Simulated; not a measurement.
# Cu2O2Sn2, PBE: a self-consistent calculation at fixed positions

Program: an electronic-structure code (development build), plane waves with its own PAW datasets. The cell is a known structure type with other elements put in, then strained and with its atoms displaced. It was generated, and needn't be a real material.

## Input

Lengths are in Å, energies in eV and positions fractional. Keys for the starting density, mixing and convergence are left out.

```yaml
crystal:
  lattice:
    - [1.988497, 3.437117, -0.000798]
    - [-2.066641, 3.482234, 0.053872]
    - [-0.091328, 0.05119, 6.695899]
  atoms:
    - { symbol: Cu, position: [0.309477, 0.340577, 0.710465] }
    - { symbol: Cu, position: [0.672383, 0.697818, 0.17489] }
    - { symbol: O, position: [0.123814, 0.948922, 0.976266] }
    - { symbol: O, position: [0.000345, 0.008731, 0.504765] }
    - { symbol: Sn, position: [0.336504, 0.356787, 0.29066] }
    - { symbol: Sn, position: [0.692916, 0.685579, 0.818178] }
kpoints:
  mp_grid: { grid: [5, 5, 3], shift: [0.5, 0.5, 0.0] }
magnetization:
  spin_polarized: false
scf:
  occupations: { method: methfessel_paxton, width: 0.0131 }
  lower_state_search: "off"
hamiltonian:
  pseudopotentials: { kind: paw }
  xc: pbe
basis:
  ecutwfc: 420
```

## Result

- Free energy: -26426.8905 eV per cell, -4404.4817 eV per atom (its zero depends on the PAW datasets)
- Energy extrapolated to zero smearing: -26426.8905 eV per cell
- Valence electrons: 78
- k-points at the start of the run: 38
- Spin: not polarised

Electrons near each atom are the smooth valence density's integral over a sphere (radii in Å: Cu 1.40, O 0.95, Sn 1.40). The spheres may overlap, only waves up to 11 Å⁻¹ are summed, and the values aren't ionic charges.

| Atom | Electrons |
|---|---|
| Cu 1 | 18.63 |
| Cu 2 | 18.81 |
| O 3 | 5.45 |
| O 4 | 5.37 |
| Sn 5 | 12.21 |
| Sn 6 | 12.41 |

Long-wave Fourier components of the smooth valence density, as its integral over the cell times exp(-iG·r), in electrons:

| h k l | d, Å | Re | Im |
|---|---|---|---|
| 0 0 1 | 6.694 | 5.63 | 1.70 |
| 0 1 0 | 3.531 | -13.2 | 4.13 |
| 1 0 0 | 3.464 | -12.3 | -3.32 |
| 1 1 0 | 3.459 | -20.1 | 1.04 |
| 0 0 2 | 3.347 | -26.7 | -7.50 |
| 0 1 1 | 3.164 | 10.4 | 15.4 |
| 1 0 -1 | 3.096 | -14.7 | 8.09 |
| 1 1 1 | 3.091 | -12.8 | -15.2 |
| 0 1 -1 | 3.084 | -11.6 | 16.5 |
| 1 0 1 | 3.057 | 8.20 | 14.1 |
| 1 1 -1 | 3.054 | 3.37 | -12.4 |
| 0 1 2 | 2.468 | 23.7 | 7.57 |
| 1 0 -2 | 2.426 | 16.1 | -2.04 |
| 1 1 2 | 2.423 | 22.3 | -1.06 |

This state isn't known to be the ground state.
